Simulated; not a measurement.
# Cu2Pb4, r2SCAN: a self-consistent calculation at fixed positions

Program: an electronic-structure code (development build), plane waves with its own PAW datasets. The cell is a known structure type with other elements put in, then strained and with its atoms displaced. It was generated, and needn't be a real material.

## Input

Lengths are in Å, energies in eV and positions fractional. Keys for the starting density, mixing and convergence are left out.

```yaml
crystal:
  lattice:
    - [0.082454, 4.085577, -0.01264]
    - [6.372555, -1.912136, 0.045923]
    - [1.018976, 0.038365, -5.432498]
  atoms:
    - { symbol: Cu, position: [0.268235, 0.457577, 0.647038] }
    - { symbol: Cu, position: [0.752302, 0.548651, 0.360454] }
    - { symbol: Pb, position: [0.459672, 0.817715, 0.311427] }
    - { symbol: Pb, position: [0.599423, 0.160916, 0.70184] }
    - { symbol: Pb, position: [0.148901, 0.300792, 0.175915] }
    - { symbol: Pb, position: [0.779781, 0.675439, 0.812437] }
kpoints:
  mp_grid: { grid: [5, 3, 4], shift: [0.0, 0.0, 0.0] }
magnetization:
  spin_polarized: false
scf:
  occupations: { method: fermi_dirac, width: 0.0158 }
  lower_state_search: "off"
hamiltonian:
  pseudopotentials: { kind: paw }
  xc: r2scan
basis:
  ecutwfc: 500
```

## Result

- Free energy: -60944.4402 eV per cell, -10157.4067 eV per atom (its zero depends on the PAW datasets)
- Energy extrapolated to zero smearing: -60944.4390 eV per cell
- Valence electrons: 94
- k-points at the start of the run: 31
- Spin: not polarised

Electrons near each atom are the smooth valence density's integral over a sphere (radii in Å: Cu 1.40, Pb 1.40). The spheres may overlap, only waves up to 11 Å⁻¹ are summed, and the values aren't ionic charges.

| Atom | Electrons |
|---|---|
| Cu 1 | 18.75 |
| Cu 2 | 18.75 |
| Pb 3 | 12.13 |
| Pb 4 | 12.02 |
| Pb 5 | 12.00 |
| Pb 6 | 12.10 |

Long-wave Fourier components of the smooth valence density, as its integral over the cell times exp(-iG·r), in electrons:

| h k l | d, Å | Re | Im |
|---|---|---|---|
| 0 1 0 | 6.308 | -31.9 | 0.75 |
| 0 0 1 | 5.439 | -19.8 | 1.17 |
| 0 1 1 | 4.538 | 20.7 | -3.12 |
| 1 0 0 | 3.929 | -11.0 | 4.92 |
| 1 -1 0 | 3.841 | 8.89 | 5.13 |
| 0 1 -1 | 3.798 | 6.42 | -1.42 |
| 1 0 1 | 3.283 | 12.6 | -4.62 |
| 1 -1 -1 | 3.211 | 5.69 | -0.05 |
| 0 2 0 | 3.154 | 5.47 | -3.81 |
| 1 0 -1 | 3.096 | 3.75 | 2.21 |
| 1 -1 1 | 3.069 | -1.42 | 0.88 |
| 1 1 0 | 2.988 | -21.8 | -3.70 |
| 0 2 1 | 2.967 | -8.05 | 4.03 |
| 1 -2 0 | 2.874 | -28.0 | -1.24 |

This state isn't known to be the ground state.
